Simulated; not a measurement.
# CsCdRu3, a composed functional: a self-consistent calculation at fixed positions

Program: an electronic-structure code (development build), plane waves with its own PAW datasets. The cell is a known structure type with other elements put in, at an estimated volume. It was generated, and needn't be a real material.

## Input

Lengths are in Å, energies in eV and positions fractional. Keys for the starting density, mixing and convergence are left out.

```yaml
crystal:
  lattice:
    - [4.67481365, 0.0, 0.0]
    - [0.0, 4.67481365, 0.0]
    - [0.0, 0.0, 4.67481365]
  atoms:
    - { symbol: Cs, position: [0.0, 0.0, 0.0] }
    - { symbol: Cd, position: [0.5, 0.5, 0.5] }
    - { symbol: Ru, position: [0.0, 0.5, 0.5], spin: 2.0 }
    - { symbol: Ru, position: [0.5, 0.0, 0.5], spin: 2.0 }
    - { symbol: Ru, position: [0.5, 0.5, 0.0], spin: 2.0 }
kpoints:
  mp_grid: { grid: [4, 4, 4], shift: [0, 0, 0] }
magnetization:
  spin_polarized: true
scf:
  occupations: { method: fermi_dirac }
hamiltonian:
  pseudopotentials: { kind: paw }
  xc:
    exchange: pbe
    correlation: pbe
    exx: { coeff: 0.449, omega: 0.139 }
basis:
  ecutwfc: 420
```

## Result

- Free energy: -31575.5886 eV per cell, -6315.1177 eV per atom (its zero depends on the PAW datasets)
- Energy extrapolated to zero smearing: -31575.5764 eV per cell
- Valence electrons: 77
- k-points at the start of the run: 10
- Spin: collinear
- Total spin moment of the cell: about 6.4 μB

Electrons near each atom are the smooth valence density's integral over a sphere (radii in Å: Cs 1.40, Cd 1.40, Ru 1.40). The spheres may overlap, only waves up to 11 Å⁻¹ are summed, and the values aren't ionic charges. The spin moments are the program's own, from other spheres that don't overlap.

| Atom | Electrons | Spin moment, μB |
|---|---|---|
| Cs 1 | 6.77 | 0.03 |
| Cd 2 | 20.16 | 0.05 |
| Ru 3 | 15.12 | 1.81 |
| Ru 4 | 15.12 | 1.81 |
| Ru 5 | 15.12 | 1.81 |

Long-wave Fourier components of the smooth valence density, as its integral over the cell times exp(-iG·r), in electrons:

| h k l | d, Å | Re | Im |
|---|---|---|---|
| 0 0 1 | 4.675 | -24.0 | 0.00 |
| 0 1 0 | 4.675 | -24.0 | 0.00 |
| 1 0 0 | 4.675 | -24.0 | 0.00 |
| 0 1 1 | 3.306 | 7.35 | 0.00 |
| 0 1 -1 | 3.306 | 7.35 | 0.00 |
| 1 0 1 | 3.306 | 7.35 | 0.00 |
| 1 0 -1 | 3.306 | 7.35 | 0.00 |
| 1 1 0 | 3.306 | 7.35 | 0.00 |
| 1 -1 0 | 3.306 | 7.35 | 0.00 |
| 1 1 1 | 2.699 | 15.9 | 0.00 |
| 1 1 -1 | 2.699 | 15.9 | 0.00 |
| 1 -1 1 | 2.699 | 15.9 | 0.00 |
| 1 -1 -1 | 2.699 | 15.9 | 0.00 |
| 0 0 2 | 2.337 | 34.6 | 0.00 |

This state isn't known to be the ground state.
